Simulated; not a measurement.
# O7As2Mg2Tl3Y, PBE: a self-consistent calculation at fixed positions

Program: an electronic-structure code (development build), plane waves with its own PAW datasets. The cell is a stack of two films. It was generated, and needn't be a real material.

## Input

Lengths are in Å, energies in eV and positions fractional. Keys for the starting density, mixing and convergence are left out.

```yaml
crystal:
  lattice:
    - [6.845968, 0.067581, 0.039702]
    - [0.639966, 4.562266, -0.01362]
    - [0.050544, -0.030817, 8.599345]
  atoms:
    - { symbol: O, position: [0.842271, 0.602273, 0.254598] }
    - { symbol: O, position: [0.345754, 0.061729, 0.246477] }
    - { symbol: O, position: [0.866928, 0.034139, 0.396217] }
    - { symbol: O, position: [0.324572, 0.584505, 0.417282] }
    - { symbol: As, position: [0.829608, 0.435557, 0.092754] }
    - { symbol: As, position: [0.370208, 0.206756, 0.08878] }
    - { symbol: O, position: [0.99579, 0.086579, 0.065712] }
    - { symbol: O, position: [0.182831, 0.561556, 0.059895] }
    - { symbol: O, position: [0.583685, 0.325789, 0.069413] }
    - { symbol: Mg, position: [0.593287, 0.849718, 0.397843] }
    - { symbol: Mg, position: [0.10171, 0.801383, 0.286447] }
    - { symbol: Tl, position: [0.255779, 0.219376, 0.841212] }
    - { symbol: Tl, position: [0.734998, 0.18464, 0.86332] }
    - { symbol: Tl, position: [0.488996, 0.66536, 0.679416] }
    - { symbol: "Y", position: [0.011963, 0.674431, 0.650442] }
kpoints:
  mp_grid: { grid: [3, 4, 2], shift: [0.0, 0.0, 0.5] }
magnetization:
  spin_polarized: false
scf:
  occupations: { method: fermi_dirac }
  lower_state_search: "off"
hamiltonian:
  pseudopotentials: { kind: paw }
  xc: pbe
basis:
  ecutwfc: 420
```

## Result

- Free energy: -55705.3930 eV per cell, -3713.6929 eV per atom (its zero depends on the PAW datasets)
- Energy extrapolated to zero smearing: -55705.3513 eV per cell
- Valence electrons: 142
- k-points at the start of the run: 12
- Spin: not polarised

Electrons near each atom are the smooth valence density's integral over a sphere (radii in Å: O 0.95, As 1.40, Mg 1.40, Tl 1.40, Y 1.40). The spheres may overlap, only waves up to 11 Å⁻¹ are summed, and the values aren't ionic charges.

| Atom | Electrons |
|---|---|
| O 1 | 5.87 |
| O 2 | 5.97 |
| O 3 | 5.51 |
| O 4 | 5.49 |
| As 5 | 15.79 |
| As 6 | 16.68 |
| O 7 | 5.63 |
| O 8 | 5.59 |
| O 9 | 6.00 |
| Mg 10 | 8.90 |
| Mg 11 | 9.35 |
| Tl 12 | 11.56 |
| Tl 13 | 11.52 |
| Tl 14 | 11.34 |
| Y 15 | 8.65 |

Long-wave Fourier components of the smooth valence density, as its integral over the cell times exp(-iG·r), in electrons:

| h k l | d, Å | Re | Im |
|---|---|---|---|
| 0 0 1 | 8.599 | 23.6 | -17.5 |
| 1 0 0 | 6.770 | -2.24 | -2.98 |
| 1 0 1 | 5.352 | 3.27 | -7.84 |
| 1 0 -1 | 5.287 | 2.08 | 6.32 |
| 0 1 0 | 4.556 | -4.53 | -7.93 |
| 0 0 2 | 4.299 | -3.94 | -8.06 |
| 1 1 0 | 4.070 | -2.63 | 4.10 |
| 0 1 -1 | 4.038 | -10.1 | -39.1 |
| 0 1 1 | 4.013 | -2.04 | -47.1 |
| 1 1 1 | 3.680 | -5.09 | 3.29 |
| 1 1 -1 | 3.678 | -4.21 | -7.81 |
| 1 0 2 | 3.650 | -6.19 | 3.10 |
| 1 0 -2 | 3.609 | 0.02 | 7.57 |
| 1 -1 0 | 3.543 | -3.06 | -12.1 |

This state isn't known to be the ground state.
